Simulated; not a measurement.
# Bi4S4Br4, a composed functional: a self-consistent calculation at fixed positions

Program: an electronic-structure code (development build), plane waves with its own PAW datasets. The cell is a slab in vacuum. It was generated, and needn't be a real material.

## Input

Lengths are in Å, energies in eV and positions fractional. Keys for the starting density, mixing and convergence are left out.

```yaml
crystal:
  lattice:
    - [4.019671, 0.0, 0.0]
    - [-0.366957, -9.654368, 0.0]
    - [0.0, 0.0, 17.728877]
  atoms:
    - { symbol: Bi, position: [0.194768, 0.13761, 0.129814] }
    - { symbol: Bi, position: [0.848048, 0.865931, 0.435836] }
    - { symbol: Bi, position: [0.236707, 0.354345, 0.365872] }
    - { symbol: Bi, position: [0.784347, 0.621131, 0.236814] }
    - { symbol: S, position: [0.249096, 0.034113, 0.425475] }
    - { symbol: S, position: [0.780908, 0.950353, 0.159892] }
    - { symbol: S, position: [0.200061, 0.475561, 0.196614] }
    - { symbol: S, position: [0.765794, 0.541239, 0.385006] }
    - { symbol: Br, position: [0.295498, 0.821683, 0.284714] }
    - { symbol: Br, position: [0.758974, 0.179255, 0.313633] }
    - { symbol: Br, position: [0.226045, 0.691838, 0.071836] }
    - { symbol: Br, position: [0.776944, 0.327444, 0.086799] }
kpoints:
  mp_grid: { grid: [5, 2, 1], shift: [0.5, 0.0, 0.0] }
magnetization:
  spin_polarized: false
scf:
  occupations: { method: fermi_dirac }
  lower_state_search: "off"
hamiltonian:
  pseudopotentials: { kind: paw }
  xc:
    exchange: { pbe: { weight: 1.0, kappa: 1.186, mu: 0.1108 } }
    correlation: pbe
basis:
  ecutwfc: 420
```

## Result

- Free energy: -63233.6002 eV per cell, -5269.4667 eV per atom (its zero depends on the PAW datasets)
- Energy extrapolated to zero smearing: -63233.5316 eV per cell
- Valence electrons: 112
- k-points at the start of the run: 6
- Spin: not polarised

Electrons near each atom are the smooth valence density's integral over a sphere (radii in Å: Bi 1.40, S 1.32, Br 1.40). The spheres may overlap, only waves up to 11 Å⁻¹ are summed, and the values aren't ionic charges.

| Atom | Electrons |
|---|---|
| Bi 1 | 12.69 |
| Bi 2 | 12.80 |
| Bi 3 | 12.68 |
| Bi 4 | 12.78 |
| S 5 | 5.34 |
| S 6 | 5.13 |
| S 7 | 5.29 |
| S 8 | 5.24 |
| Br 9 | 6.03 |
| Br 10 | 6.09 |
| Br 11 | 5.89 |
| Br 12 | 6.08 |

Long-wave Fourier components of the smooth valence density, as its integral over the cell times exp(-iG·r), in electrons:

| h k l | d, Å | Re | Im |
|---|---|---|---|
| 0 0 1 | 17.729 | -8.49 | -78.4 |
| 0 1 0 | 9.654 | -0.22 | -0.10 |
| 0 0 2 | 8.864 | -12.4 | 5.67 |
| 0 1 1 | 8.479 | -4.77 | -1.05 |
| 0 1 -1 | 8.479 | -2.44 | -11.2 |
| 0 1 2 | 6.529 | 9.51 | -4.45 |
| 0 1 -2 | 6.529 | 16.0 | 2.68 |
| 0 0 3 | 5.910 | -4.21 | -26.0 |
| 0 1 3 | 5.040 | -24.3 | -18.6 |
| 0 1 -3 | 5.040 | -1.23 | 7.07 |
| 0 2 0 | 4.827 | -2.58 | 0.39 |
| 0 2 1 | 4.658 | -9.64 | -18.1 |
| 0 2 -1 | 4.658 | -0.53 | -20.4 |
| 0 0 4 | 4.432 | -19.3 | 8.57 |

This state isn't known to be the ground state.
